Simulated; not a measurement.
# Pr3Mg3Pd3, PBE: a self-consistent calculation at fixed positions

Program: an electronic-structure code (development build), plane waves with its own PAW datasets. The cell is a known structure type with other elements put in, then strained and with its atoms displaced. It was generated, and needn't be a real material.

## Input

Lengths are in Å, energies in eV and positions fractional. Keys for the starting density, mixing and convergence are left out.

```yaml
crystal:
  lattice:
    - [7.636983, 0.017084, -0.002057]
    - [-3.803696, 6.554557, 0.032171]
    - [-0.001128, 0.019724, 4.146446]
  atoms:
    - { symbol: Pr, position: [0.587602, 0.013299, 0.001143] }
    - { symbol: Pr, position: [0.414356, 0.415488, 0.024176] }
    - { symbol: Pr, position: [0.004489, 0.591387, 0.006613] }
    - { symbol: Mg, position: [0.232373, 0.986617, 0.46354] }
    - { symbol: Mg, position: [0.761901, 0.757874, 0.514678] }
    - { symbol: Mg, position: [0.010204, 0.239949, 0.511151] }
    - { symbol: Pd, position: [0.001576, 0.012713, 0.998007] }
    - { symbol: Pd, position: [0.663853, 0.332586, 0.512578] }
    - { symbol: Pd, position: [0.337917, 0.669715, 0.499498] }
kpoints:
  mp_grid: { grid: [3, 3, 4], shift: [0.0, 0.0, 0.0] }
magnetization:
  spin_polarized: false
scf:
  occupations: { method: tetrahedron }
  lower_state_search: "off"
hamiltonian:
  pseudopotentials: { kind: paw }
  xc: pbe
basis:
  ecutwfc: 420
```

## Result

- Free energy: -47496.5909 eV per cell, -5277.3990 eV per atom (its zero depends on the PAW datasets)
- Valence electrons: 123
- k-points at the start of the run: 19
- Spin: not polarised

Electrons near each atom are the smooth valence density's integral over a sphere (radii in Å: Pr 1.40, Mg 1.40, Pd 1.40). The spheres may overlap, only waves up to 11 Å⁻¹ are summed, and the values aren't ionic charges.

| Atom | Electrons |
|---|---|
| Pr 1 | 10.39 |
| Pr 2 | 10.40 |
| Pr 3 | 10.38 |
| Mg 4 | 9.05 |
| Mg 5 | 9.02 |
| Mg 6 | 9.06 |
| Pd 7 | 17.34 |
| Pd 8 | 17.29 |
| Pd 9 | 17.28 |

Long-wave Fourier components of the smooth valence density, as its integral over the cell times exp(-iG·r), in electrons:

| h k l | d, Å | Re | Im |
|---|---|---|---|
| 1 0 0 | 6.614 | 2.58 | -0.82 |
| 1 -1 0 | 6.588 | 2.86 | 0.16 |
| 0 1 0 | 6.563 | 2.92 | -0.92 |
| 0 0 1 | 4.146 | -14.2 | -0.89 |
| 2 -1 0 | 3.818 | 26.6 | 1.36 |
| 1 1 0 | 3.804 | 26.1 | -1.10 |
| 1 -2 0 | 3.789 | 22.7 | 1.16 |
| 0 1 1 | 3.521 | 13.4 | -2.98 |
| 1 0 1 | 3.520 | 9.10 | 0.74 |
| 1 -1 -1 | 3.518 | 13.4 | 0.89 |
| 1 0 -1 | 3.506 | 16.7 | -0.65 |
| 1 -1 1 | 3.501 | 10.5 | 0.22 |
| 0 1 -1 | 3.490 | 12.3 | -1.15 |
| 2 0 0 | 3.307 | 6.04 | -2.03 |

This state isn't known to be the ground state.
